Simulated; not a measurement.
# NiCu2S4, revPBE: a self-consistent calculation at fixed positions

Program: an electronic-structure code (development build), plane waves with its own PAW datasets. The cell is a known structure type with other elements put in, at an estimated volume. It was generated, and needn't be a real material.

## Input

Lengths are in Å, energies in eV and positions fractional. Keys for the starting density, mixing and convergence are left out.

```yaml
crystal:
  lattice:
    - [0.0, 3.453115, 0.0]
    - [5.980911, 0.0, 0.0]
    - [-2.979977, 1.726557, -6.001999]
  atoms:
    - { symbol: Ni, position: [0.0, 0.0, 0.0] }
    - { symbol: Cu, position: [0.25, 0.75, 0.5] }
    - { symbol: Cu, position: [0.75, 0.25, 0.5] }
    - { symbol: S, position: [0.375, 0.95833, 0.25] }
    - { symbol: S, position: [0.625, 0.04167, 0.75] }
    - { symbol: S, position: [0.875, 0.45833, 0.25] }
    - { symbol: S, position: [0.125, 0.54167, 0.75] }
kpoints:
  mp_grid: { grid: [5, 4, 3], shift: [0.5, 0.0, 0.5] }
magnetization:
  spin_polarized: false
scf:
  occupations: { method: fermi_dirac }
  lower_state_search: "off"
hamiltonian:
  pseudopotentials: { kind: paw }
  xc: revpbe
basis:
  ecutwfc: 420
```

## Result

- Free energy: -22718.6171 eV per cell, -3245.5167 eV per atom (its zero depends on the PAW datasets)
- Energy extrapolated to zero smearing: -22718.4897 eV per cell
- Valence electrons: 80
- k-points at the start of the run: 31
- Spin: not polarised

Electrons near each atom are the smooth valence density's integral over a sphere (radii in Å: Ni 1.38, Cu 1.40, S 1.32). The spheres may overlap, only waves up to 11 Å⁻¹ are summed, and the values aren't ionic charges.

| Atom | Electrons |
|---|---|
| Ni 1 | 17.27 |
| Cu 2 | 18.36 |
| Cu 3 | 18.36 |
| S 4 | 5.24 |
| S 5 | 5.24 |
| S 6 | 5.16 |
| S 7 | 5.16 |

Long-wave Fourier components of the smooth valence density, as its integral over the cell times exp(-iG·r), in electrons:

| h k l | d, Å | Re | Im |
|---|---|---|---|
| 0 0 1 | 6.002 | -18.5 | 0.00 |
| 0 1 0 | 5.357 | 16.1 | 0.00 |
| 0 1 -1 | 5.349 | 16.2 | 0.00 |
| 0 1 1 | 3.328 | 14.1 | 0.00 |
| 0 1 -2 | 3.323 | 14.0 | 0.00 |
| 1 0 1 | 3.318 | 14.1 | 0.00 |
| 1 0 0 | 3.318 | 14.1 | 0.00 |
| 0 0 2 | 3.001 | 32.3 | 0.00 |
| 1 1 0 | 2.990 | 37.3 | 0.00 |
| 1 -1 1 | 2.990 | 37.3 | 0.00 |
| 0 2 -1 | 2.990 | 37.3 | 0.00 |
| 0 2 0 | 2.679 | -7.55 | 0.00 |
| 1 1 1 | 2.678 | -21.7 | 0.00 |
| 1 -1 0 | 2.678 | -21.7 | 0.00 |

This state isn't known to be the ground state.
